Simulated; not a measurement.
# Br4Al2F10, r2SCAN: a self-consistent calculation at fixed positions

Program: an electronic-structure code (development build), plane waves with its own PAW datasets. The cell is a slab in vacuum. It was generated, and needn't be a real material.

## Input

Lengths are in Å, energies in eV and positions fractional. Keys for the starting density, mixing and convergence are left out.

```yaml
crystal:
  lattice:
    - [7.584354, 0.0, 0.0]
    - [-0.116514, -6.725033, 0.0]
    - [0.0, 0.0, 15.573912]
  atoms:
    - { symbol: Br, position: [0.990256, 0.092709, 0.056657] }
    - { symbol: Br, position: [0.509569, 0.964384, 0.057875] }
    - { symbol: Br, position: [0.982616, 0.641272, 0.30464] }
    - { symbol: Br, position: [0.490398, 0.615497, 0.232806] }
    - { symbol: Al, position: [0.720633, 0.1108, 0.267597] }
    - { symbol: Al, position: [0.261162, 0.100499, 0.265028] }
    - { symbol: F, position: [0.733703, 0.933662, 0.364968] }
    - { symbol: F, position: [0.219225, 0.293213, 0.17364] }
    - { symbol: F, position: [0.739884, 0.30268, 0.166479] }
    - { symbol: F, position: [0.235116, 0.94813, 0.368069] }
    - { symbol: F, position: [0.015442, 0.172302, 0.287359] }
    - { symbol: F, position: [0.501272, 0.101823, 0.25796] }
    - { symbol: F, position: [0.708694, 0.359082, 0.353974] }
    - { symbol: F, position: [0.212912, 0.899766, 0.191694] }
    - { symbol: F, position: [0.291348, 0.357268, 0.351949] }
    - { symbol: F, position: [0.800782, 0.908061, 0.184046] }
kpoints:
  mp_grid: { grid: [3, 3, 1], shift: [0.5, 0.5, 0.0] }
magnetization:
  spin_polarized: false
scf:
  occupations: { method: fermi_dirac }
  lower_state_search: "off"
hamiltonian:
  pseudopotentials: { kind: paw }
  xc: r2scan
basis:
  ecutwfc: 500
```

## Result

- Free energy: -20341.8161 eV per cell, -1271.3635 eV per atom (its zero depends on the PAW datasets)
- Energy extrapolated to zero smearing: -20341.3413 eV per cell
- Valence electrons: 104
- k-points at the start of the run: 5
- Spin: not polarised

Electrons near each atom are the smooth valence density's integral over a sphere (radii in Å: Br 1.40, Al 1.40, F 0.96). The spheres may overlap, only waves up to 11 Å⁻¹ are summed, and the values aren't ionic charges.

| Atom | Electrons |
|---|---|
| Br 1 | 5.55 |
| Br 2 | 5.64 |
| Br 3 | 5.42 |
| Br 4 | 5.51 |
| Al 5 | 3.05 |
| Al 6 | 3.21 |
| F 7 | 6.61 |
| F 8 | 6.61 |
| F 9 | 6.59 |
| F 10 | 6.61 |
| F 11 | 6.67 |
| F 12 | 6.87 |
| F 13 | 6.53 |
| F 14 | 6.68 |
| F 15 | 6.51 |
| F 16 | 6.60 |

Long-wave Fourier components of the smooth valence density, as its integral over the cell times exp(-iG·r), in electrons:

| h k l | d, Å | Re | Im |
|---|---|---|---|
| 0 0 1 | 15.574 | 2.63 | -83.3 |
| 0 0 2 | 7.787 | -40.2 | 4.61 |
| 1 0 0 | 7.583 | 0.44 | 0.30 |
| 1 0 1 | 6.818 | -0.21 | 0.76 |
| 1 0 -1 | 6.818 | 0.66 | 1.49 |
| 0 1 0 | 6.725 | 25.1 | -16.8 |
| 0 1 1 | 6.174 | -6.02 | -17.6 |
| 0 1 -1 | 6.174 | 21.3 | 15.3 |
| 1 0 2 | 5.433 | 0.91 | 1.88 |
| 1 0 -2 | 5.433 | -0.98 | 1.74 |
| 0 0 3 | 5.191 | 10.8 | 5.66 |
| 0 1 2 | 5.090 | -1.57 | 2.14 |
| 0 1 -2 | 5.090 | -2.10 | 11.7 |
| 1 -1 0 | 5.075 | 3.09 | 0.75 |

This state isn't known to be the ground state.
